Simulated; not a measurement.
# NaNi4As3, PBE: a self-consistent calculation at fixed positions

Program: an electronic-structure code (development build), plane waves with its own PAW datasets. The cell is a known structure type with other elements put in, then strained and with its atoms displaced. It was generated, and needn't be a real material.

## Input

Lengths are in Å, energies in eV and positions fractional. Keys for the starting density, mixing and convergence are left out.

```yaml
crystal:
  lattice:
    - [1.946968, 3.484954, 0.047767]
    - [-1.9627, 3.494037, 0.043788]
    - [0.015697, -2.187464, 10.728772]
  atoms:
    - { symbol: Na, position: [0.529417, 0.482703, 0.491068] }
    - { symbol: Ni, position: [0.130565, 0.07382, 0.285923] }
    - { symbol: Ni, position: [0.89441, 0.869163, 0.733643] }
    - { symbol: Ni, position: [0.263391, 0.315878, 0.877576] }
    - { symbol: Ni, position: [0.751043, 0.711279, 0.077275] }
    - { symbol: As, position: [0.267733, 0.194982, 0.665552] }
    - { symbol: As, position: [0.742608, 0.744835, 0.317006] }
    - { symbol: As, position: [0.986004, 0.987119, 0.009798] }
kpoints:
  mp_grid: { grid: [5, 5, 2], shift: [0.5, 0.5, 0.5] }
magnetization:
  spin_polarized: false
scf:
  occupations: { method: fermi_dirac }
  lower_state_search: "off"
hamiltonian:
  pseudopotentials: { kind: paw }
  xc: pbe
basis:
  ecutwfc: 420
```

## Result

- Free energy: -39413.1742 eV per cell, -4926.6468 eV per atom (its zero depends on the PAW datasets)
- Energy extrapolated to zero smearing: -39413.0571 eV per cell
- Valence electrons: 126
- k-points at the start of the run: 25
- Spin: not polarised

Electrons near each atom are the smooth valence density's integral over a sphere (radii in Å: Na 1.40, Ni 1.38, As 1.40). The spheres may overlap, only waves up to 11 Å⁻¹ are summed, and the values aren't ionic charges.

| Atom | Electrons |
|---|---|
| Na 1 | 8.35 |
| Ni 2 | 17.78 |
| Ni 3 | 17.61 |
| Ni 4 | 17.43 |
| Ni 5 | 17.69 |
| As 6 | 14.26 |
| As 7 | 14.37 |
| As 8 | 14.24 |

Long-wave Fourier components of the smooth valence density, as its integral over the cell times exp(-iG·r), in electrons:

| h k l | d, Å | Re | Im |
|---|---|---|---|
| 0 0 1 | 10.757 | 14.9 | 2.27 |
| 0 0 2 | 5.378 | -15.2 | 4.29 |
| 0 0 3 | 3.586 | 31.2 | -5.91 |
| 1 1 -1 | 3.459 | 23.7 | 12.9 |
| 1 1 0 | 3.428 | -25.2 | 1.98 |
| 0 1 0 | 3.402 | 20.5 | 5.65 |
| 1 0 0 | 3.390 | 22.1 | 0.67 |
| 0 1 -1 | 3.336 | -12.6 | 7.58 |
| 1 0 -1 | 3.321 | -2.53 | 4.56 |
| 1 1 -2 | 3.172 | 17.7 | -1.31 |
| 0 1 1 | 3.159 | 21.4 | 3.45 |
| 1 0 1 | 3.153 | 29.7 | 4.41 |
| 1 1 1 | 3.103 | -40.2 | 2.18 |
| 0 1 -2 | 3.007 | -32.5 | 5.39 |

This state isn't known to be the ground state.
